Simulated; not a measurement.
# Br2Ti, r2SCAN: a self-consistent calculation at fixed positions

Program: an electronic-structure code (development build), plane waves with its own PAW datasets. The cell is disordered. It was generated, and needn't be a real material.

## Input

Lengths are in Å, energies in eV and positions fractional. Keys for the starting density, mixing and convergence are left out.

```yaml
crystal:
  lattice:
    - [4.072387, 0.828533, -0.678547]
    - [0.39236, 4.714783, -0.278935]
    - [-0.708987, 0.179448, 4.307093]
  atoms:
    - { symbol: Br, position: [0.020407, 0.684092, 0.775259] }
    - { symbol: Br, position: [0.609999, 0.779181, 0.141774] }
    - { symbol: Ti, position: [0.076433, 0.169559, 0.378727] }
kpoints:
  mp_grid: { grid: [5, 4, 4], shift: [0.0, 0.5, 0.5] }
magnetization:
  spin_polarized: false
scf:
  occupations: { method: fermi_dirac, width: 0.1226 }
  lower_state_search: "off"
hamiltonian:
  pseudopotentials: { kind: paw }
  xc: r2scan
basis:
  ecutwfc: 500
```

## Result

- Free energy: -8087.9791 eV per cell, -2695.9930 eV per atom (its zero depends on the PAW datasets)
- Energy extrapolated to zero smearing: -8087.8488 eV per cell
- Valence electrons: 26
- k-points at the start of the run: 40
- Spin: not polarised

Electrons near each atom are the smooth valence density's integral over a sphere (radii in Å: Br 1.40, Ti 1.40). The spheres may overlap, only waves up to 11 Å⁻¹ are summed, and the values aren't ionic charges.

| Atom | Electrons |
|---|---|
| Br 1 | 6.21 |
| Br 2 | 6.22 |
| Ti 3 | 10.33 |

Long-wave Fourier components of the smooth valence density, as its integral over the cell times exp(-iG·r), in electrons:

| h k l | d, Å | Re | Im |
|---|---|---|---|
| 0 1 0 | 4.533 | 3.40 | 1.05 |
| 0 0 1 | 4.149 | -2.95 | -5.12 |
| 1 0 0 | 3.834 | 8.38 | -1.83 |
| 1 1 0 | 3.465 | -3.55 | -6.78 |
| 1 0 -1 | 3.393 | -5.90 | 3.19 |
| 0 1 1 | 3.161 | -7.39 | 2.79 |
| 1 1 -1 | 3.031 | 7.54 | 3.77 |
| 0 1 -1 | 2.969 | 2.36 | 10.7 |
| 1 -1 0 | 2.582 | 5.26 | 3.64 |
| 1 -1 -1 | 2.483 | -8.46 | 3.43 |
| 1 0 1 | 2.459 | -5.42 | 1.82 |
| 1 1 1 | 2.397 | -7.56 | 4.35 |
| 0 2 0 | 2.267 | -5.14 | -5.37 |
| 1 2 0 | 2.259 | -5.28 | -4.88 |

This state isn't known to be the ground state.
